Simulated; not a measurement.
# CsN6Ta, revPBE: a self-consistent calculation at fixed positions

Program: an electronic-structure code (development build), plane waves with its own PAW datasets. The cell is a slab in vacuum. It was generated, and needn't be a real material.

## Input

Lengths are in Å, energies in eV and positions fractional. Keys for the starting density, mixing and convergence are left out.

```yaml
crystal:
  lattice:
    - [5.209497, 0.0, 0.0]
    - [-0.50189, 5.223982, 0.0]
    - [0.0, 0.0, 21.69300037]
  atoms:
    - { symbol: Cs, position: [0.476583, 0.482607, 0.4389514] }
    - { symbol: "N", position: [0.762357, 0.034094, 0.48155485] }
    - { symbol: "N", position: [0.600932, 0.736697, 0.57941988] }
    - { symbol: "N", position: [0.043559, 0.61355, 0.51000311] }
    - { symbol: "N", position: [0.188465, 0.910479, 0.39183146] }
    - { symbol: "N", position: [0.251447, 0.115742, 0.53836484] }
    - { symbol: "N", position: [0.8288, 0.22687, 0.60816854] }
    - { symbol: Ta, position: [0.92063, 0.930377, 0.55730456] }
kpoints:
  mp_grid: { grid: [4, 4, 1], shift: [0.0, 0.0, 0.0] }
magnetization:
  spin_polarized: false
scf:
  occupations: { method: gaussian, width: 0.0236 }
  lower_state_search: "off"
hamiltonian:
  pseudopotentials: { kind: paw }
  xc: revpbe
efield:
  axis: 3
  dipole_correction: true
  amplitude: 0.052
basis:
  ecutwfc: 420
```

## Result

- Free energy: -17907.8327 eV per cell, -2238.4791 eV per atom (its zero depends on the PAW datasets)
- Energy extrapolated to zero smearing: -17907.8292 eV per cell
- Valence electrons: 52
- k-points at the start of the run: 10
- Spin: not polarised

Electrons near each atom are the smooth valence density's integral over a sphere (radii in Å: Cs 1.40, N 1.02, Ta 1.40). The spheres may overlap, only waves up to 11 Å⁻¹ are summed, and the values aren't ionic charges.

| Atom | Electrons |
|---|---|
| Cs 1 | 6.71 |
| N 2 | 4.45 |
| N 3 | 4.42 |
| N 4 | 4.33 |
| N 5 | 4.10 |
| N 6 | 4.42 |
| N 7 | 4.35 |
| Ta 8 | 12.10 |

Long-wave Fourier components of the smooth valence density, as its integral over the cell times exp(-iG·r), in electrons:

| h k l | d, Å | Re | Im |
|---|---|---|---|
| 0 0 1 | 21.693 | -46.9 | 4.53 |
| 0 0 2 | 10.847 | 33.5 | -8.16 |
| 0 0 3 | 7.231 | -16.9 | 10.2 |
| 0 0 4 | 5.423 | 2.53 | -10.5 |
| 0 1 0 | 5.224 | 11.2 | 4.83 |
| 1 0 0 | 5.186 | 7.38 | 5.08 |
| 0 1 1 | 5.079 | -9.11 | -1.36 |
| 0 1 -1 | 5.079 | -10.8 | -7.79 |
| 1 0 1 | 5.043 | -13.3 | -0.74 |
| 1 0 -1 | 5.043 | -0.32 | -8.49 |
| 0 1 2 | 4.707 | 6.26 | -2.45 |
| 0 1 -2 | 4.707 | 7.36 | 10.0 |
| 1 0 2 | 4.678 | 15.5 | -3.68 |
| 1 0 -2 | 4.678 | -4.52 | 10.4 |

This state isn't known to be the ground state.
